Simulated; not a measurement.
# S8P8, PBE: a self-consistent calculation at fixed positions

Program: an electronic-structure code (development build), plane waves with its own PAW datasets. The cell matches entry 2106562 of the Crystallography Open Database, at 1.010 times its volume per atom.

## Input

Lengths are in Å, energies in eV and positions fractional. Keys for the starting density, mixing and convergence are left out.

```yaml
crystal:
  lattice:
    - [4.902289, 4.539045, 0.0]
    - [4.902289, -4.539045, 0.0]
    - [1.924902, 0.0, -8.562353]
  atoms:
    - { symbol: S, position: [0.538, 0.462, 0.25] }
    - { symbol: S, position: [0.462, 0.538, 0.75] }
    - { symbol: P, position: [0.5362, 0.764, 0.13] }
    - { symbol: P, position: [0.236, 0.4638, 0.37] }
    - { symbol: P, position: [0.4638, 0.236, 0.87] }
    - { symbol: P, position: [0.764, 0.5362, 0.63] }
    - { symbol: S, position: [0.0508, 0.9492, 0.25] }
    - { symbol: S, position: [0.9492, 0.0508, 0.75] }
    - { symbol: S, position: [0.4905, 0.9015, 0.3343] }
    - { symbol: S, position: [0.0985, 0.5095, 0.1657] }
    - { symbol: S, position: [0.5095, 0.0985, 0.6657] }
    - { symbol: S, position: [0.9015, 0.4905, 0.8343] }
    - { symbol: P, position: [0.2007, 0.7959, 0.4334] }
    - { symbol: P, position: [0.2041, 0.7993, 0.0666] }
    - { symbol: P, position: [0.7993, 0.2041, 0.5666] }
    - { symbol: P, position: [0.7959, 0.2007, 0.9334] }
kpoints:
  mp_grid: { grid: [3, 3, 2], shift: [0.5, 0.5, 0.5] }
magnetization:
  spin_polarized: false
scf:
  occupations: { method: fermi_dirac }
  lower_state_search: "off"
hamiltonian:
  pseudopotentials: { kind: paw }
  xc: pbe
basis:
  ecutwfc: 420
```

## Result

- Free energy: -13264.0558 eV per cell, -829.0035 eV per atom (its zero depends on the PAW datasets)
- Energy extrapolated to zero smearing: -13264.0558 eV per cell
- Valence electrons: 88
- k-points at the start of the run: 6
- Spin: not polarised

Electrons near each atom are the smooth valence density's integral over a sphere (radii in Å: S 1.32, P 1.39). The spheres may overlap, only waves up to 11 Å⁻¹ are summed, and the values aren't ionic charges.

| Atom | Electrons |
|---|---|
| S 1 | 5.48 |
| S 2 | 5.48 |
| P 3 | 4.77 |
| P 4 | 4.77 |
| P 5 | 4.77 |
| P 6 | 4.77 |
| S 7 | 5.49 |
| S 8 | 5.49 |
| S 9 | 5.50 |
| S 10 | 5.50 |
| S 11 | 5.50 |
| S 12 | 5.50 |
| P 13 | 4.78 |
| P 14 | 4.78 |
| P 15 | 4.78 |
| P 16 | 4.78 |

Long-wave Fourier components of the smooth valence density, as its integral over the cell times exp(-iG·r), in electrons:

| h k l | d, Å | Re | Im |
|---|---|---|---|
| 0 1 0 | 6.585 | -4.37 | 0.00 |
| 1 0 0 | 6.585 | -4.37 | 0.00 |
| 0 1 1 | 5.648 | 12.5 | 0.00 |
| 1 0 1 | 5.648 | -12.5 | 0.00 |
| 0 1 -1 | 4.876 | -17.3 | 0.00 |
| 1 0 -1 | 4.876 | 17.3 | 0.00 |
| 1 1 0 | 4.783 | 12.6 | 0.00 |
| 1 -1 0 | 4.539 | -8.33 | 0.00 |
| 0 0 2 | 4.281 | -16.6 | 0.00 |
| 1 -1 1 | 4.010 | 4.25 | 0.00 |
| 1 -1 -1 | 4.010 | -4.25 | 0.00 |
| 0 1 2 | 3.866 | 6.02 | 0.00 |
| 1 0 2 | 3.866 | 6.02 | 0.00 |
| 1 1 2 | 3.607 | -3.34 | 0.00 |

This state isn't known to be the ground state.
